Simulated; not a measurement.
# Al2Se4Hg, PBE: a self-consistent calculation at fixed positions

Program: an electronic-structure code (development build), plane waves with its own PAW datasets. The cell is a known structure type with other elements put in, then strained and with its atoms displaced. It was generated, and needn't be a real material.

## Input

Lengths are in Å, energies in eV and positions fractional. Keys for the starting density, mixing and convergence are left out.

```yaml
crystal:
  lattice:
    - [0.059017, 5.564841, 0.045754]
    - [5.746379, 0.059017, -0.018391]
    - [2.921245, 2.765786, -5.657848]
  atoms:
    - { symbol: Al, position: [0.770209, 0.250251, 0.483758] }
    - { symbol: Se, position: [0.373843, 0.370385, 0.744786] }
    - { symbol: Se, position: [0.621879, 0.114078, 0.269784] }
    - { symbol: Se, position: [0.877421, 0.87841, 0.756134] }
    - { symbol: Se, position: [0.114983, 0.614538, 0.253318] }
    - { symbol: Hg, position: [0.007412, 0.998596, 0.977446] }
    - { symbol: Al, position: [0.520265, 0.494319, 0.001294] }
kpoints:
  mp_grid: { grid: [4, 4, 3], shift: [0.5, 0.5, 0.0] }
magnetization:
  spin_polarized: false
scf:
  occupations: { method: fermi_dirac }
  lower_state_search: "off"
hamiltonian:
  pseudopotentials: { kind: paw }
  xc: pbe
basis:
  ecutwfc: 420
```

## Result

- Free energy: -36768.0673 eV per cell, -5252.5810 eV per atom (its zero depends on the PAW datasets)
- Energy extrapolated to zero smearing: -36768.0673 eV per cell
- Valence electrons: 90
- k-points at the start of the run: 24
- Spin: not polarised

Electrons near each atom are the smooth valence density's integral over a sphere (radii in Å: Al 1.40, Se 1.40, Hg 1.40). The spheres may overlap, only waves up to 11 Å⁻¹ are summed, and the values aren't ionic charges.

| Atom | Electrons |
|---|---|
| Al 1 | 2.25 |
| Se 2 | 15.10 |
| Se 3 | 15.15 |
| Se 4 | 15.33 |
| Se 5 | 15.18 |
| Hg 6 | 18.96 |
| Al 7 | 2.04 |

Long-wave Fourier components of the smooth valence density, as its integral over the cell times exp(-iG·r), in electrons:

| h k l | d, Å | Re | Im |
|---|---|---|---|
| 0 0 1 | 5.671 | 15.0 | 2.32 |
| 0 1 1 | 5.139 | 15.0 | 6.18 |
| 0 1 0 | 5.111 | 15.6 | -1.93 |
| 1 0 0 | 5.028 | 15.8 | 1.10 |
| 1 0 1 | 4.963 | 17.2 | -0.28 |
| 1 1 1 | 4.039 | 14.9 | 2.48 |
| 1 -1 0 | 3.955 | 14.7 | -0.41 |
| 1 1 0 | 3.301 | 12.2 | 45.6 |
| 1 1 2 | 3.279 | 13.2 | -42.6 |
| 1 -1 -1 | 3.269 | 15.3 | -48.8 |
| 1 -1 1 | 3.220 | 16.8 | 46.5 |
| 0 1 2 | 3.168 | 12.3 | 6.37 |
| 1 0 -1 | 3.151 | 13.0 | -2.78 |
| 0 1 -1 | 3.148 | 11.7 | -0.50 |

This state isn't known to be the ground state.
